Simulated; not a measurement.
# PtSe, PBE: a self-consistent calculation at fixed positions

Program: an electronic-structure code (development build), plane waves with its own PAW datasets. The cell is a known structure type with other elements put in, then strained and with its atoms displaced. It was generated, and needn't be a real material.

## Input

Lengths are in Å, energies in eV and positions fractional. Keys for the starting density, mixing and convergence are left out.

```yaml
crystal:
  lattice:
    - [-0.009729, 2.951344, 2.925625]
    - [2.870261, 0.047321, 2.868575]
    - [2.857335, 2.881368, 0.060247]
  atoms:
    - { symbol: Pt, position: [0.993238, 0.03321, 0.992508] }
    - { symbol: Se, position: [0.293788, 0.207229, 0.287944] }
kpoints:
  mp_grid: { grid: [5, 6, 6], shift: [0.0, 0.5, 0.0] }
magnetization:
  spin_polarized: false
scf:
  occupations: { method: fermi_dirac }
  lower_state_search: "off"
hamiltonian:
  pseudopotentials: { kind: paw }
  xc: pbe
basis:
  ecutwfc: 420
```

## Result

- Free energy: -17991.8058 eV per cell, -8995.9029 eV per atom (its zero depends on the PAW datasets)
- Energy extrapolated to zero smearing: -17991.7725 eV per cell
- Valence electrons: 34
- k-points at the start of the run: 90
- Spin: not polarised

Electrons near each atom are the smooth valence density's integral over a sphere (radii in Å: Pt 1.40, Se 1.40). The spheres may overlap, only waves up to 11 Å⁻¹ are summed, and the values aren't ionic charges.

| Atom | Electrons |
|---|---|
| Pt 1 | 17.02 |
| Se 2 | 15.23 |

Long-wave Fourier components of the smooth valence density, as its integral over the cell times exp(-iG·r), in electrons:

| h k l | d, Å | Re | Im |
|---|---|---|---|
| 1 0 0 | 3.373 | 8.81 | -10.6 |
| 1 1 1 | 3.358 | 14.6 | 9.79 |
| 0 1 0 | 3.285 | 14.4 | -13.4 |
| 0 0 1 | 3.266 | 8.98 | -10.4 |
| 1 0 1 | 2.891 | 1.23 | 6.15 |
| 0 1 1 | 2.869 | -0.25 | -1.97 |
| 1 1 0 | 2.865 | -0.27 | -1.65 |
| 2 1 1 | 2.078 | 13.8 | -4.51 |
| 1 -1 0 | 2.044 | 13.2 | -2.46 |
| 1 2 1 | 2.029 | 14.1 | -1.90 |
| 1 1 2 | 2.028 | 13.5 | -4.11 |
| 1 0 -1 | 2.026 | 14.4 | -0.33 |
| 0 1 -1 | 1.995 | 12.9 | 2.15 |
| 2 0 1 | 1.764 | 9.79 | 5.47 |

This state isn't known to be the ground state.
